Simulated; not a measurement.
# S8Ta2Cs4Pt2, PBE: a self-consistent calculation at fixed positions

Program: an electronic-structure code (development build), plane waves with its own PAW datasets. The cell is a slab in vacuum. It was generated, and needn't be a real material.

## Input

Lengths are in Å, energies in eV and positions fractional. Keys for the starting density, mixing and convergence are left out.

```yaml
crystal:
  lattice:
    - [12.279908, 0.0, 0.0]
    - [-1.436656, -5.634178, 0.0]
    - [0.0, 0.0, 22.3353085]
  atoms:
    - { symbol: S, position: [0.154348, 0.838037, 0.62372357] }
    - { symbol: S, position: [0.148053, 0.73902, 0.43705701] }
    - { symbol: S, position: [0.361618, 0.435198, 0.43539226] }
    - { symbol: S, position: [0.364156, 0.373324, 0.62513405] }
    - { symbol: S, position: [0.8707, 0.385132, 0.59091046] }
    - { symbol: S, position: [0.865267, 0.938615, 0.46888913] }
    - { symbol: S, position: [0.644122, 0.240228, 0.47014281] }
    - { symbol: S, position: [0.654267, 0.838455, 0.58849036] }
    - { symbol: Ta, position: [0.759798, 0.090317, 0.53070388] }
    - { symbol: Ta, position: [0.249465, 0.587887, 0.37529544] }
    - { symbol: Cs, position: [0.122261, 0.278628, 0.53413565] }
    - { symbol: Cs, position: [0.401323, 0.917427, 0.53300332] }
    - { symbol: Cs, position: [0.899171, 0.418532, 0.3753452] }
    - { symbol: Cs, position: [0.614825, 0.751799, 0.37594852] }
    - { symbol: Pt, position: [0.758312, 0.596128, 0.53052391] }
    - { symbol: Pt, position: [0.245806, 0.067551, 0.37486595] }
kpoints:
  mp_grid: { grid: [2, 3, 1], shift: [0.0, 0.5, 0.0] }
magnetization:
  spin_polarized: false
scf:
  occupations: { method: fermi_dirac }
hamiltonian:
  pseudopotentials: { kind: paw }
  xc: pbe
basis:
  ecutwfc: 420
```

## Result

- Free energy: -74813.9459 eV per cell, -4675.8716 eV per atom (its zero depends on the PAW datasets)
- Energy extrapolated to zero smearing: -74813.6209 eV per cell
- Valence electrons: 146
- k-points at the start of the run: 4
- Spin: not polarised

Electrons near each atom are the smooth valence density's integral over a sphere (radii in Å: S 1.32, Ta 1.40, Cs 1.40, Pt 1.40). The spheres may overlap, only waves up to 11 Å⁻¹ are summed, and the values aren't ionic charges.

| Atom | Electrons |
|---|---|
| S 1 | 4.86 |
| S 2 | 5.51 |
| S 3 | 5.37 |
| S 4 | 4.86 |
| S 5 | 5.30 |
| S 6 | 5.50 |
| S 7 | 5.42 |
| S 8 | 5.51 |
| Ta 9 | 11.80 |
| Ta 10 | 11.28 |
| Cs 11 | 6.70 |
| Cs 12 | 6.70 |
| Cs 13 | 6.68 |
| Cs 14 | 6.68 |
| Pt 15 | 16.89 |
| Pt 16 | 16.81 |

Long-wave Fourier components of the smooth valence density, as its integral over the cell times exp(-iG·r), in electrons:

| h k l | d, Å | Re | Im |
|---|---|---|---|
| 0 0 1 | 22.335 | -122 | -16.2 |
| 1 0 0 | 11.899 | 1.99 | -1.01 |
| 0 0 2 | 11.168 | 65.9 | 18.7 |
| 1 0 1 | 10.502 | -19.2 | -6.85 |
| 1 0 -1 | 10.502 | 15.8 | -6.05 |
| 1 0 2 | 8.143 | 28.7 | 23.5 |
| 1 0 -2 | 8.143 | -26.6 | 22.9 |
| 0 0 3 | 7.445 | -9.38 | -4.30 |
| 1 0 3 | 6.311 | -27.7 | -36.6 |
| 1 0 -3 | 6.311 | 27.0 | -37.4 |
| 2 0 0 | 5.950 | -55.9 | 2.28 |
| 2 0 1 | 5.749 | 45.2 | 8.13 |
| 2 0 -1 | 5.749 | 48.3 | -12.7 |
| 1 -1 0 | 5.662 | 0.16 | -2.03 |

This state isn't known to be the ground state.
